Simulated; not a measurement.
# TmSe3, PBE: a self-consistent calculation at fixed positions

Program: an electronic-structure code (development build), plane waves with its own PAW datasets. The cell is a known structure type with other elements put in, at an estimated volume. It was generated, and needn't be a real material.

## Input

Lengths are in Å, energies in eV and positions fractional. Keys for the starting density, mixing and convergence are left out.

```yaml
crystal:
  lattice:
    - [4.632118, 0.0, 0.0]
    - [0.0, 4.632118, 0.0]
    - [0.0, 0.0, 4.632118]
  atoms:
    - { symbol: Tm, position: [0.0, 0.0, 0.0] }
    - { symbol: Se, position: [0.0, 0.5, 0.5] }
    - { symbol: Se, position: [0.5, 0.0, 0.5] }
    - { symbol: Se, position: [0.5, 0.5, 0.0] }
kpoints:
  mp_grid: { grid: [4, 4, 4], shift: [0.0, 0.0, 0.0] }
magnetization:
  spin_polarized: false
scf:
  occupations: { method: fermi_dirac }
  lower_state_search: "off"
hamiltonian:
  pseudopotentials: { kind: paw }
  xc: pbe
basis:
  ecutwfc: 420
```

## Result

- Free energy: -29320.9872 eV per cell, -7330.2468 eV per atom (its zero depends on the PAW datasets)
- Energy extrapolated to zero smearing: -29320.7805 eV per cell
- Valence electrons: 71
- k-points at the start of the run: 10
- Spin: not polarised

Electrons near each atom are the smooth valence density's integral over a sphere (radii in Å: Tm 1.40, Se 1.40). The spheres may overlap, only waves up to 11 Å⁻¹ are summed, and the values aren't ionic charges.

| Atom | Electrons |
|---|---|
| Tm 1 | 20.65 |
| Se 2 | 14.70 |
| Se 3 | 14.70 |
| Se 4 | 14.70 |

Long-wave Fourier components of the smooth valence density, as its integral over the cell times exp(-iG·r), in electrons:

| h k l | d, Å | Re | Im |
|---|---|---|---|
| 0 0 1 | 4.632 | 5.62 | 0.00 |
| 0 1 0 | 4.632 | 5.62 | 0.00 |
| 1 0 0 | 4.632 | 5.62 | 0.00 |
| 0 1 1 | 3.275 | 5.00 | 0.00 |
| 0 1 -1 | 3.275 | 5.00 | 0.00 |
| 1 0 1 | 3.275 | 5.00 | 0.00 |
| 1 0 -1 | 3.275 | 5.00 | 0.00 |
| 1 1 0 | 3.275 | 5.00 | 0.00 |
| 1 -1 0 | 3.275 | 5.00 | 0.00 |
| 1 1 1 | 2.674 | 44.7 | 0.00 |
| 1 1 -1 | 2.674 | 44.7 | 0.00 |
| 1 -1 1 | 2.674 | 44.7 | 0.00 |
| 1 -1 -1 | 2.674 | 44.7 | 0.00 |
| 0 0 2 | 2.316 | 39.9 | 0.00 |

This state isn't known to be the ground state.
